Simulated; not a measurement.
# SnSb, r2SCAN: a self-consistent calculation at fixed positions

Program: an electronic-structure code (development build), plane waves with its own PAW datasets. The cell is a known structure type with other elements put in, at an estimated volume. It was generated, and needn't be a real material.

## Input

Lengths are in Å, energies in eV and positions fractional. Keys for the starting density, mixing and convergence are left out.

```yaml
crystal:
  lattice:
    - [0.0, 3.253472, 3.253472]
    - [3.253472, 0.0, 3.253472]
    - [3.253472, 3.253472, 0.0]
  atoms:
    - { symbol: Sn, position: [0.0, 0.0, 0.0] }
    - { symbol: Sb, position: [0.25, 0.25, 0.25] }
kpoints:
  mp_grid: { grid: [5, 5, 5], shift: [0.0, 0.0, 0.0] }
magnetization:
  spin_polarized: false
scf:
  occupations: { method: fermi_dirac }
  lower_state_search: "off"
hamiltonian:
  pseudopotentials: { kind: paw }
  xc: r2scan
basis:
  ecutwfc: 500
```

## Result

- Free energy: -12537.1915 eV per cell, -6268.5958 eV per atom (its zero depends on the PAW datasets)
- Energy extrapolated to zero smearing: -12537.1491 eV per cell
- Valence electrons: 29
- k-points at the start of the run: 10
- Spin: not polarised

Electrons near each atom are the smooth valence density's integral over a sphere (radii in Å: Sn 1.40, Sb 1.40). The spheres may overlap, only waves up to 11 Å⁻¹ are summed, and the values aren't ionic charges.

| Atom | Electrons |
|---|---|
| Sn 1 | 12.28 |
| Sb 2 | 13.17 |

Long-wave Fourier components of the smooth valence density, as the integral over the cell of the density times exp(-iG·r), in electrons:

| h k l | d, Å | Re | Im |
|---|---|---|---|
| 0 0 1 | 3.757 | 9.61 | -10.4 |
| 0 1 0 | 3.757 | 9.61 | -10.4 |
| 1 0 0 | 3.757 | 9.61 | -10.4 |
| 1 1 1 | 3.757 | 9.61 | 10.4 |
| 0 1 1 | 3.253 | -0.76 | 0.00 |
| 1 0 1 | 3.253 | -0.76 | 0.00 |
| 1 1 0 | 3.253 | -0.76 | 0.00 |
| 0 1 -1 | 2.301 | 13.1 | 0.00 |
| 1 0 -1 | 2.301 | 13.1 | 0.00 |
| 1 1 2 | 2.301 | 13.1 | 0.00 |
| 1 2 1 | 2.301 | 13.1 | 0.00 |
| 1 -1 0 | 2.301 | 13.1 | 0.00 |
| 2 1 1 | 2.301 | 13.1 | 0.00 |
| 0 1 2 | 1.962 | 5.05 | 5.66 |

This state isn't known to be the ground state.
